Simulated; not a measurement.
# Si2Ti6B, LDA: a self-consistent calculation at fixed positions

Program: an electronic-structure code (development build), plane waves with its own PAW datasets. The cell is a slab in vacuum. It was generated, and needn't be a real material.

## Input

Lengths are in Å, energies in eV and positions fractional. Keys for the starting density, mixing and convergence are left out.

```yaml
crystal:
  lattice:
    - [6.757736, 0.0, 0.0]
    - [-0.13141, 3.466735, 0.0]
    - [0.0, 0.0, 16.58326]
  atoms:
    - { symbol: Si, position: [0.606452, 0.567545, 0.238446] }
    - { symbol: Si, position: [0.157918, 0.52981, 0.355362] }
    - { symbol: Ti, position: [0.819731, 0.033299, 0.329137] }
    - { symbol: Ti, position: [0.34035, 0.08883, 0.269648] }
    - { symbol: Ti, position: [0.720501, 0.932588, 0.092681] }
    - { symbol: Ti, position: [0.988094, 0.580048, 0.18935] }
    - { symbol: Ti, position: [0.987185, 0.386754, 0.039444] }
    - { symbol: Ti, position: [0.371693, 0.537321, 0.100302] }
    - { symbol: B, position: [0.147336, 0.011384, 0.115769] }
kpoints:
  mp_grid: { grid: [3, 5, 1], shift: [0.5, 0.0, 0.0] }
magnetization:
  spin_polarized: false
scf:
  occupations: { method: fermi_dirac, width: 0.0387 }
hamiltonian:
  pseudopotentials: { kind: paw }
  xc: lda
basis:
  ecutwfc: 420
```

## Result

- Free energy: -16063.9130 eV per cell, -1784.8792 eV per atom (its zero depends on the PAW datasets)
- Energy extrapolated to zero smearing: -16063.8826 eV per cell
- Valence electrons: 83
- k-points at the start of the run: 8
- Spin: not polarised

Electrons near each atom are the smooth valence density's integral over a sphere (radii in Å: Si 1.40, Ti 1.40, B 1.15). The spheres may overlap, only waves up to 11 Å⁻¹ are summed, and the values aren't ionic charges.

| Atom | Electrons |
|---|---|
| Si 1 | 3.43 |
| Si 2 | 3.12 |
| Ti 3 | 10.60 |
| Ti 4 | 10.88 |
| Ti 5 | 10.86 |
| Ti 6 | 10.97 |
| Ti 7 | 11.03 |
| Ti 8 | 10.84 |
| B 9 | 2.80 |

Long-wave Fourier components of the smooth valence density, as its integral over the cell times exp(-iG·r), in electrons:

| h k l | d, Å | Re | Im |
|---|---|---|---|
| 0 0 1 | 16.583 | 28.2 | -58.1 |
| 0 0 2 | 8.292 | -11.3 | -21.7 |
| 1 0 0 | 6.753 | 11.5 | 2.27 |
| 1 0 1 | 6.254 | 5.16 | -4.82 |
| 1 0 -1 | 6.254 | 4.82 | 5.82 |
| 0 0 3 | 5.528 | 7.37 | -12.3 |
| 1 0 2 | 5.236 | 1.61 | 2.75 |
| 1 0 -2 | 5.236 | 5.26 | 4.68 |
| 1 0 3 | 4.277 | 9.23 | 2.44 |
| 1 0 -3 | 4.277 | -2.27 | 7.37 |
| 0 0 4 | 4.146 | -5.71 | -23.9 |
| 1 0 4 | 3.533 | 6.78 | -2.57 |
| 1 0 -4 | 3.533 | -2.61 | -9.00 |
| 0 1 0 | 3.467 | -0.27 | -1.29 |

This state isn't known to be the ground state.
